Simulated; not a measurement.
# Cu2F2, PBE: a self-consistent calculation at fixed positions

Program: an electronic-structure code (development build), plane waves with its own PAW datasets. The cell matches entry 9008843 of the Crystallography Open Database, at 0.971 times its volume per atom.

## Input

Lengths are in Å, energies in eV and positions fractional. Keys for the starting density, mixing and convergence are left out.

```yaml
crystal:
  lattice:
    - [0.0, 2.1070557, 2.1070557]
    - [4.2141114, 0.0, 4.2141114]
    - [2.1070557, 2.1070557, 0.0]
  atoms:
    - { symbol: Cu, position: [0.0, 0.0, 0.0] }
    - { symbol: Cu, position: [0.0, 0.5, 0.0] }
    - { symbol: F, position: [0.25, 0.125, 0.25] }
    - { symbol: F, position: [0.25, 0.625, 0.25] }
kpoints:
  mp_grid: { grid: [7, 4, 7], shift: [0.0, 0.5, 0.0] }
magnetization:
  spin_polarized: true
scf:
  occupations: { method: fermi_dirac }
hamiltonian:
  pseudopotentials: { kind: paw }
  xc: pbe
basis:
  ecutwfc: 420
```

## Result

- Free energy: -14861.3825 eV per cell, -3715.3456 eV per atom (its zero depends on the PAW datasets)
- Energy extrapolated to zero smearing: -14861.3531 eV per cell
- Valence electrons: 52
- k-points at the start of the run: 56
- Spin: collinear, with every site's spin moment under 0.01 μB

Electrons near each atom are the smooth valence density's integral over a sphere (radii in Å: Cu 1.40, F 0.96). The spheres may overlap, only waves up to 11 Å⁻¹ are summed, and the values aren't ionic charges.

| Atom | Electrons |
|---|---|
| Cu 1 | 19.98 |
| Cu 2 | 19.98 |
| F 3 | 6.89 |
| F 4 | 6.89 |

Long-wave Fourier components of the smooth valence density, as its integral over the cell times exp(-iG·r), in electrons:

| h k l | d, Å | Re | Im |
|---|---|---|---|
| 0 0 1 | 2.433 | 26.3 | -9.42 |
| 0 2 0 | 2.433 | 26.3 | -9.42 |
| 1 0 0 | 2.433 | 26.3 | -9.42 |
| 1 2 1 | 2.433 | 26.3 | 9.42 |
| 0 2 1 | 2.107 | 15.5 | 0.00 |
| 1 0 1 | 2.107 | 15.5 | 0.00 |
| 1 2 0 | 2.107 | 15.5 | 0.00 |
| 1 4 1 | 1.490 | 22.6 | 0.00 |
| 2 2 1 | 1.490 | 22.6 | 0.00 |
| 0 2 -1 | 1.490 | 22.6 | 0.00 |
| 1 0 -1 | 1.490 | 22.6 | 0.00 |
| 1 2 2 | 1.490 | 22.6 | 0.00 |
| 1 -2 0 | 1.490 | 22.6 | 0.00 |
| 1 2 -1 | 1.271 | 13.8 | -3.89 |

This state isn't known to be the ground state.
